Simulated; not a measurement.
# TmN, PBEsol +U: a self-consistent calculation at fixed positions

Program: an electronic-structure code (development build), plane waves with its own PAW datasets. The cell is a known structure type with other elements put in, then strained and with its atoms displaced. It was generated, and needn't be a real material.

## Input

Lengths are in Å, energies in eV and positions fractional. Keys for the starting density, mixing and convergence are left out.

```yaml
crystal:
  lattice:
    - [5.3e-05, 2.479766, 2.493646]
    - [2.460306, 0.000138, 2.493562]
    - [2.448368, 2.467744, 0.012075]
  atoms:
    - { symbol: Tm, position: [0.480944, 0.496999, 0.512513], spin: 2.0 }
    - { symbol: "N", position: [0.984023, 0.995562, 0.004164] }
kpoints:
  mp_grid: { grid: [6, 6, 6], shift: [0.5, 0.0, 0.0] }
magnetization:
  spin_polarized: true
scf:
  occupations: { method: fermi_dirac }
hamiltonian:
  pseudopotentials: { kind: paw }
  xc: pbesol
  hubbard:
    projectors: all-electron-ortho-atomic
    sites: [{ species: Tm, l: f, u_eff: 5.98 }]
    double_counting: amf
basis:
  ecutwfc: 420
```

## Result

- Free energy: -13180.7707 eV per cell, -6590.3854 eV per atom (its zero depends on the PAW datasets)
- Energy extrapolated to zero smearing: -13180.7703 eV per cell
- Valence electrons: 28
- k-points at the start of the run: 108
- Spin: collinear, with every site's spin moment under 0.01 μB

Electrons near each atom are the smooth valence density's integral over a sphere (radii in Å: Tm 1.40, N 1.02). The spheres may overlap, only waves up to 11 Å⁻¹ are summed, and the values aren't ionic charges.

| Atom | Electrons |
|---|---|
| Tm 1 | 20.75 |
| N 2 | 4.75 |

Eigenvalues of the Hubbard occupation matrices (spin up; spin down):

- Tm 1 4f: 0.01 1.00 1.00 1.00 1.00 1.00 1.00; 0.01 1.00 1.00 1.00 1.00 1.00 1.00

Long-wave Fourier components of the smooth valence density, as its integral over the cell times exp(-iG·r), in electrons:

| h k l | d, Å | Re | Im |
|---|---|---|---|
| 1 1 1 | 2.859 | -11.8 | -0.56 |
| 1 0 0 | 2.859 | -11.7 | -1.47 |
| 0 1 0 | 2.859 | -11.8 | -0.19 |
| 0 0 1 | 2.840 | -11.7 | 1.10 |
| 1 1 0 | 2.487 | 16.5 | 2.27 |
| 1 0 1 | 2.474 | 16.6 | 0.78 |
| 0 1 1 | 2.454 | 16.4 | -0.80 |
| 2 1 1 | 1.758 | 11.2 | 2.07 |
| 1 2 1 | 1.751 | 11.3 | 0.97 |
| 0 1 -1 | 1.750 | 11.3 | 1.04 |
| 1 -1 0 | 1.746 | 11.2 | 1.10 |
| 1 0 -1 | 1.743 | 11.1 | 2.12 |
| 1 1 2 | 1.738 | 11.2 | -0.07 |
| 2 2 1 | 1.501 | -6.92 | -1.36 |

This state isn't known to be the ground state. An open f shell has many self-consistent states, and a run often ends in a higher one.
